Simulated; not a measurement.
# O6V4, a composed functional: a self-consistent calculation at fixed positions

Program: an electronic-structure code (development build), plane waves with its own PAW datasets. The cell matches entry 1539770 of the Crystallography Open Database, at 1.000 times its volume per atom.

## Input

Lengths are in Å, energies in eV and positions fractional. Keys for the starting density, mixing and convergence are left out.

```yaml
crystal:
  lattice:
    - [4.3, 2.501, 0.0]
    - [4.3, -2.501, 0.0]
    - [5.57146, 0.0, -4.64691]
  atoms:
    - { symbol: O, position: [0.193, 0.503, 0.245], spin: 0.0 }
    - { symbol: O, position: [0.497, 0.807, 0.255], spin: 0.0 }
    - { symbol: O, position: [0.807, 0.497, 0.755], spin: 0.0 }
    - { symbol: O, position: [0.503, 0.193, 0.745], spin: 0.0 }
    - { symbol: O, position: [0.191, 0.809, 0.75], spin: 0.0 }
    - { symbol: O, position: [0.809, 0.191, 0.25], spin: 0.0 }
    - { symbol: V, position: [0.7717, 0.7701, 0.9553], spin: 2.0 }
    - { symbol: V, position: [0.2299, 0.2283, 0.5447], spin: 2.0 }
    - { symbol: V, position: [0.2283, 0.2299, 0.0447], spin: 2.0 }
    - { symbol: V, position: [0.7701, 0.7717, 0.4553], spin: 2.0 }
kpoints:
  mp_grid: { grid: [5, 5, 4], shift: [0.5, 0.5, 0.5] }
magnetization:
  spin_polarized: true
scf:
  occupations: { method: fermi_dirac }
hamiltonian:
  pseudopotentials: { kind: paw }
  xc:
    exchange: { pbe: { weight: 1.0, kappa: 1.216, mu: 0.1624 } }
    correlation: lyp
basis:
  ecutwfc: 420
```

## Result

- Free energy: -14971.1828 eV per cell, -1497.1183 eV per atom (its zero depends on the PAW datasets)
- Energy extrapolated to zero smearing: -14971.0707 eV per cell
- Valence electrons: 88
- k-points at the start of the run: 30
- Spin: collinear, with every site's spin moment under 0.01 μB

Electrons near each atom are the smooth valence density's integral over a sphere (radii in Å: O 0.95, V 1.40). The spheres may overlap, only waves up to 11 Å⁻¹ are summed, and the values aren't ionic charges.

| Atom | Electrons |
|---|---|
| O 1 | 5.74 |
| O 2 | 5.74 |
| O 3 | 5.74 |
| O 4 | 5.74 |
| O 5 | 6.23 |
| O 6 | 6.23 |
| V 7 | 14.33 |
| V 8 | 14.33 |
| V 9 | 14.33 |
| V 10 | 14.33 |

Long-wave Fourier components of the smooth valence density, as its integral over the cell times exp(-iG·r), in electrons:

| h k l | d, Å | Re | Im |
|---|---|---|---|
| 1 0 1 | 4.109 | 0.22 | 0.00 |
| 0 1 1 | 4.109 | -0.22 | 0.00 |
| 1 0 0 | 3.703 | 2.13 | 0.00 |
| 0 1 0 | 3.703 | 2.13 | 0.00 |
| 1 1 2 | 3.603 | -37.7 | 0.00 |
| 1 1 0 | 2.754 | -27.4 | 0.00 |
| 0 1 2 | 2.690 | -11.0 | 0.00 |
| 1 0 2 | 2.690 | -11.0 | 0.00 |
| 1 -1 0 | 2.501 | 17.3 | 0.00 |
| 1 2 2 | 2.486 | -6.77 | 0.00 |
| 2 1 2 | 2.486 | -6.77 | 0.00 |
| 0 1 -1 | 2.362 | -0.59 | 0.00 |
| 1 0 -1 | 2.362 | 0.59 | 0.00 |
| 0 0 2 | 2.324 | 1.12 | 0.00 |

This state isn't known to be the ground state.
